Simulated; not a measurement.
# Sc2Na6O8, PBE: a self-consistent calculation at fixed positions

Program: an electronic-structure code (development build), plane waves with its own PAW datasets. The cell is a known structure type with other elements put in, then strained and with its atoms displaced. It was generated, and needn't be a real material.

## Input

Lengths are in Å, energies in eV and positions fractional. Keys for the starting density, mixing and convergence are left out.

```yaml
crystal:
  lattice:
    - [-0.03811, 4.706991, 3.22382]
    - [0.002703, -4.712348, 3.23158]
    - [6.507084, -0.025497, -3.263108]
  atoms:
    - { symbol: Sc, position: [0.107387, 0.109079, 0.253662] }
    - { symbol: Sc, position: [0.839751, 0.866452, 0.723223] }
    - { symbol: Na, position: [0.623406, 0.613615, 0.226067] }
    - { symbol: Na, position: [0.398903, 0.392136, 0.772715] }
    - { symbol: Na, position: [0.521217, 0.01863, 0.980964] }
    - { symbol: Na, position: [0.011267, 0.496943, 0.000902] }
    - { symbol: Na, position: [0.726066, 0.227631, 0.485245] }
    - { symbol: Na, position: [0.233111, 0.76326, 0.514557] }
    - { symbol: O, position: [0.726998, 0.713848, 0.995423] }
    - { symbol: O, position: [0.248353, 0.241831, 0.985839] }
    - { symbol: O, position: [0.483938, 0.480887, 0.490731] }
    - { symbol: O, position: [0.017332, 0.010976, 0.498884] }
    - { symbol: O, position: [0.391552, 0.894045, 0.292962] }
    - { symbol: O, position: [0.647028, 0.108941, 0.69911] }
    - { symbol: O, position: [0.905629, 0.383701, 0.305917] }
    - { symbol: O, position: [0.060579, 0.610158, 0.704427] }
kpoints:
  mp_grid: { grid: [4, 4, 3], shift: [0.0, 0.0, 0.5] }
magnetization:
  spin_polarized: false
scf:
  occupations: { method: fermi_dirac }
  lower_state_search: "off"
hamiltonian:
  pseudopotentials: { kind: paw }
  xc: pbe
basis:
  ecutwfc: 420
```

## Result

- Free energy: -17733.4065 eV per cell, -1108.3379 eV per atom (its zero depends on the PAW datasets)
- Energy extrapolated to zero smearing: -17733.0966 eV per cell
- Valence electrons: 124
- k-points at the start of the run: 26
- Spin: not polarised

Electrons near each atom are the smooth valence density's integral over a sphere (radii in Å: Sc 1.40, Na 1.40, O 0.95). The spheres may overlap, only waves up to 11 Å⁻¹ are summed, and the values aren't ionic charges.

| Atom | Electrons |
|---|---|
| Sc 1 | 9.51 |
| Sc 2 | 9.60 |
| Na 3 | 8.65 |
| Na 4 | 8.76 |
| Na 5 | 8.40 |
| Na 6 | 8.45 |
| Na 7 | 9.32 |
| Na 8 | 8.91 |
| O 9 | 5.59 |
| O 10 | 5.54 |
| O 11 | 5.53 |
| O 12 | 5.57 |
| O 13 | 5.47 |
| O 14 | 5.57 |
| O 15 | 5.49 |
| O 16 | 5.47 |

Long-wave Fourier components of the smooth valence density, as its integral over the cell times exp(-iG·r), in electrons:

| h k l | d, Å | Re | Im |
|---|---|---|---|
| 0 0 1 | 6.489 | -6.40 | 1.16 |
| 1 0 -1 | 4.947 | -0.34 | 1.56 |
| 0 1 -1 | 4.937 | -2.75 | -0.25 |
| 0 1 0 | 4.922 | 1.21 | -1.30 |
| 1 0 0 | 4.899 | 0.29 | 3.91 |
| 1 -1 0 | 4.710 | 1.76 | -0.76 |
| 1 -1 -1 | 3.827 | 7.02 | 1.82 |
| 1 -1 1 | 3.796 | 6.58 | 0.95 |
| 1 0 -2 | 3.380 | -4.30 | 0.05 |
| 0 1 -2 | 3.365 | -7.46 | -2.13 |
| 0 1 1 | 3.352 | -6.43 | -0.55 |
| 1 0 1 | 3.334 | -5.15 | -1.53 |
| 0 0 2 | 3.244 | 4.41 | 1.42 |
| 1 1 -1 | 3.228 | -0.38 | 0.31 |

This state isn't known to be the ground state.
